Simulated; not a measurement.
# PrBi2Mg2, PBE: a self-consistent calculation at fixed positions

Program: an electronic-structure code (development build), plane waves with its own PAW datasets. The cell is a known structure type with other elements put in, then strained and with its atoms displaced. It was generated, and needn't be a real material.

## Input

Lengths are in Å, energies in eV and positions fractional. Keys for the starting density, mixing and convergence are left out.

```yaml
crystal:
  lattice:
    - [4.800204, 0.000813, -0.001575]
    - [-2.399398, 4.158462, 0.001042]
    - [-0.002587, 0.000482, 7.889677]
  atoms:
    - { symbol: Pr, position: [0.981996, 0.995352, 0.994764] }
    - { symbol: Bi, position: [0.685878, 0.346074, 0.259782] }
    - { symbol: Bi, position: [0.366563, 0.705222, 0.7357] }
    - { symbol: Mg, position: [0.710574, 0.355558, 0.642544] }
    - { symbol: Mg, position: [0.375355, 0.70161, 0.372152] }
kpoints:
  mp_grid: { grid: [4, 4, 3], shift: [0.0, 0.0, 0.5] }
magnetization:
  spin_polarized: false
scf:
  occupations: { method: fermi_dirac }
  lower_state_search: "off"
hamiltonian:
  pseudopotentials: { kind: paw }
  xc: pbe
basis:
  ecutwfc: 420
```

## Result

- Free energy: -35576.7432 eV per cell, -7115.3486 eV per atom (its zero depends on the PAW datasets)
- Energy extrapolated to zero smearing: -35576.4340 eV per cell
- Valence electrons: 63
- k-points at the start of the run: 26
- Spin: not polarised

Electrons near each atom are the smooth valence density's integral over a sphere (radii in Å: Pr 1.40, Bi 1.40, Mg 1.40). The spheres may overlap, only waves up to 11 Å⁻¹ are summed, and the values aren't ionic charges.

| Atom | Electrons |
|---|---|
| Pr 1 | 10.36 |
| Bi 2 | 13.02 |
| Bi 3 | 13.05 |
| Mg 4 | 8.90 |
| Mg 5 | 8.89 |

Long-wave Fourier components of the smooth valence density, as its integral over the cell times exp(-iG·r), in electrons:

| h k l | d, Å | Re | Im |
|---|---|---|---|
| 0 0 1 | 7.890 | -3.11 | 0.90 |
| 0 1 0 | 4.159 | -8.23 | 3.01 |
| 1 0 0 | 4.158 | -10.9 | 4.90 |
| 1 -1 0 | 4.157 | -11.8 | 1.49 |
| 0 0 2 | 3.945 | -14.5 | 0.13 |
| 1 0 -1 | 3.679 | 6.58 | 0.02 |
| 0 1 1 | 3.679 | 5.07 | -0.43 |
| 0 1 -1 | 3.679 | 19.4 | -2.42 |
| 1 -1 -1 | 3.679 | 19.9 | 0.25 |
| 1 0 1 | 3.678 | 19.1 | 0.09 |
| 1 -1 1 | 3.677 | 6.60 | -1.39 |
| 1 0 -2 | 2.863 | 4.13 | 0.30 |
| 1 -1 -2 | 2.862 | 23.7 | -0.10 |
| 0 1 2 | 2.862 | 2.68 | 2.44 |

This state isn't known to be the ground state.
